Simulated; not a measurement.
# Au3Y3Cd3, a composed functional: a self-consistent calculation at fixed positions

Program: an electronic-structure code (development build), plane waves with its own PAW datasets. The cell is a known structure type with other elements put in, at an estimated volume. It was generated, and needn't be a real material.

## Input

Lengths are in Å, energies in eV and positions fractional. Keys for the starting density, mixing and convergence are left out.

```yaml
crystal:
  lattice:
    - [3.819869, 6.616205, 0.0]
    - [-3.819869, 6.616205, 0.0]
    - [0.0, 0.0, 3.880959]
  atoms:
    - { symbol: Au, position: [0.3333, 0.3334, 0.0] }
    - { symbol: Au, position: [0.6667, 0.6666, 0.0] }
    - { symbol: "Y", position: [0.585, 0.415, 0.5] }
    - { symbol: "Y", position: [0.415, 0.0, 0.5] }
    - { symbol: "Y", position: [0.0, 0.585, 0.5] }
    - { symbol: Au, position: [0.0, 0.0, 0.5] }
    - { symbol: Cd, position: [0.245, 0.755, 0.0] }
    - { symbol: Cd, position: [0.755, 0.0, 0.0] }
    - { symbol: Cd, position: [0.0, 0.245, 0.0] }
kpoints:
  mp_grid: { grid: [3, 3, 5], shift: [0.0, 0.0, 0.5] }
magnetization:
  spin_polarized: false
scf:
  occupations: { method: fermi_dirac, width: 0.0183 }
  lower_state_search: "off"
hamiltonian:
  pseudopotentials: { kind: paw }
  xc: { exchange: { rpbe: 0.78, slater: 0.22 }, correlation: pbesol }
basis:
  ecutwfc: 420
```

## Result

- Free energy: -75455.9769 eV per cell, -8383.9974 eV per atom (its zero depends on the PAW datasets)
- Energy extrapolated to zero smearing: -75455.9701 eV per cell
- Valence electrons: 150
- k-points at the start of the run: 12
- Spin: not polarised

Electrons near each atom are the smooth valence density's integral over a sphere (radii in Å: Au 1.40, Y 1.40, Cd 1.40). The spheres may overlap, only waves up to 11 Å⁻¹ are summed, and the values aren't ionic charges.

| Atom | Electrons |
|---|---|
| Au 1 | 17.97 |
| Au 2 | 17.97 |
| Y 3 | 8.83 |
| Y 4 | 8.83 |
| Y 5 | 8.83 |
| Au 6 | 18.06 |
| Cd 7 | 18.91 |
| Cd 8 | 18.92 |
| Cd 9 | 18.91 |

Long-wave Fourier components of the smooth valence density, as its integral over the cell times exp(-iG·r), in electrons:

| h k l | d, Å | Re | Im |
|---|---|---|---|
| 0 1 0 | 6.616 | 12.8 | 0.00 |
| 1 1 0 | 6.616 | 12.8 | 0.00 |
| 1 0 0 | 6.616 | 12.8 | 0.00 |
| 0 0 1 | 3.881 | 40.6 | 0.00 |
| 1 2 0 | 3.820 | 19.2 | 17.4 |
| 1 -1 0 | 3.820 | 19.2 | 17.4 |
| 2 1 0 | 3.820 | 19.2 | -17.4 |
| 0 1 1 | 3.348 | -6.11 | 0.00 |
| 0 1 -1 | 3.348 | -6.11 | 0.00 |
| 1 0 1 | 3.348 | -6.09 | 0.00 |
| 1 0 -1 | 3.348 | -6.09 | 0.00 |
| 1 1 1 | 3.348 | -6.09 | 0.00 |
| 1 1 -1 | 3.348 | -6.09 | 0.00 |
| 0 2 0 | 3.308 | -2.90 | 0.00 |

This state isn't known to be the ground state.
